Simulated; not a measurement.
# TlSc3BTi3Au, PBE: a self-consistent calculation at fixed positions

Program: an electronic-structure code (development build), plane waves with its own PAW datasets. The cell is a stack of two films. It was generated, and needn't be a real material.

## Input

Lengths are in Å, energies in eV and positions fractional. Keys for the starting density, mixing and convergence are left out.

```yaml
crystal:
  lattice:
    - [4.221332, 0.053617, 0.060254]
    - [-0.053617, -4.130997, -0.015311]
    - [0.127472, 0.03239, 9.279926]
  atoms:
    - { symbol: Tl, position: [0.788195, 0.81478, 0.397293] }
    - { symbol: Sc, position: [0.771502, 0.293286, 0.133533] }
    - { symbol: Sc, position: [0.285014, 0.312156, 0.399823] }
    - { symbol: Sc, position: [0.286947, 0.81486, 0.121586] }
    - { symbol: B, position: [0.291072, 0.320491, 0.136109] }
    - { symbol: Ti, position: [0.078521, 0.486633, 0.662413] }
    - { symbol: Ti, position: [0.577948, 0.966073, 0.66441] }
    - { symbol: Ti, position: [0.082364, 0.981824, 0.875916] }
    - { symbol: Au, position: [0.582443, 0.478064, 0.868445] }
kpoints:
  mp_grid: { grid: [4, 4, 2], shift: [0.0, 0.0, 0.5] }
magnetization:
  spin_polarized: false
scf:
  occupations: { method: fermi_dirac }
  lower_state_search: "off"
hamiltonian:
  pseudopotentials: { kind: paw }
  xc: pbe
basis:
  ecutwfc: 420
```

## Result

- Free energy: -38653.6375 eV per cell, -4294.8486 eV per atom (its zero depends on the PAW datasets)
- Energy extrapolated to zero smearing: -38653.4638 eV per cell
- Valence electrons: 104
- k-points at the start of the run: 16
- Spin: not polarised

Electrons near each atom are the smooth valence density's integral over a sphere (radii in Å: Tl 1.40, Sc 1.40, B 1.15, Ti 1.40, Au 1.40). The spheres may overlap, only waves up to 11 Å⁻¹ are summed, and the values aren't ionic charges.

| Atom | Electrons |
|---|---|
| Tl 1 | 11.56 |
| Sc 2 | 10.07 |
| Sc 3 | 9.66 |
| Sc 4 | 10.16 |
| B 5 | 3.20 |
| Ti 6 | 10.87 |
| Ti 7 | 10.87 |
| Ti 8 | 10.86 |
| Au 9 | 17.99 |

Long-wave Fourier components of the smooth valence density, as its integral over the cell times exp(-iG·r), in electrons:

| h k l | d, Å | Re | Im |
|---|---|---|---|
| 0 0 1 | 9.277 | 6.73 | 10.3 |
| 0 0 2 | 4.638 | -5.65 | 6.17 |
| 1 0 0 | 4.219 | -5.77 | 1.86 |
| 0 1 0 | 4.130 | -4.95 | -1.11 |
| 1 0 1 | 3.881 | -6.65 | -3.74 |
| 1 0 -1 | 3.801 | -1.76 | 2.50 |
| 0 1 -1 | 3.782 | -1.66 | 1.55 |
| 0 1 1 | 3.764 | -4.88 | -7.25 |
| 1 0 2 | 3.165 | -3.66 | -3.97 |
| 0 1 -2 | 3.095 | 2.11 | 4.88 |
| 0 0 3 | 3.092 | -6.21 | -8.93 |
| 1 0 -2 | 3.079 | 5.47 | 1.44 |
| 0 1 2 | 3.074 | 0.67 | -3.20 |
| 1 -1 0 | 2.990 | 5.51 | -2.28 |

This state isn't known to be the ground state.
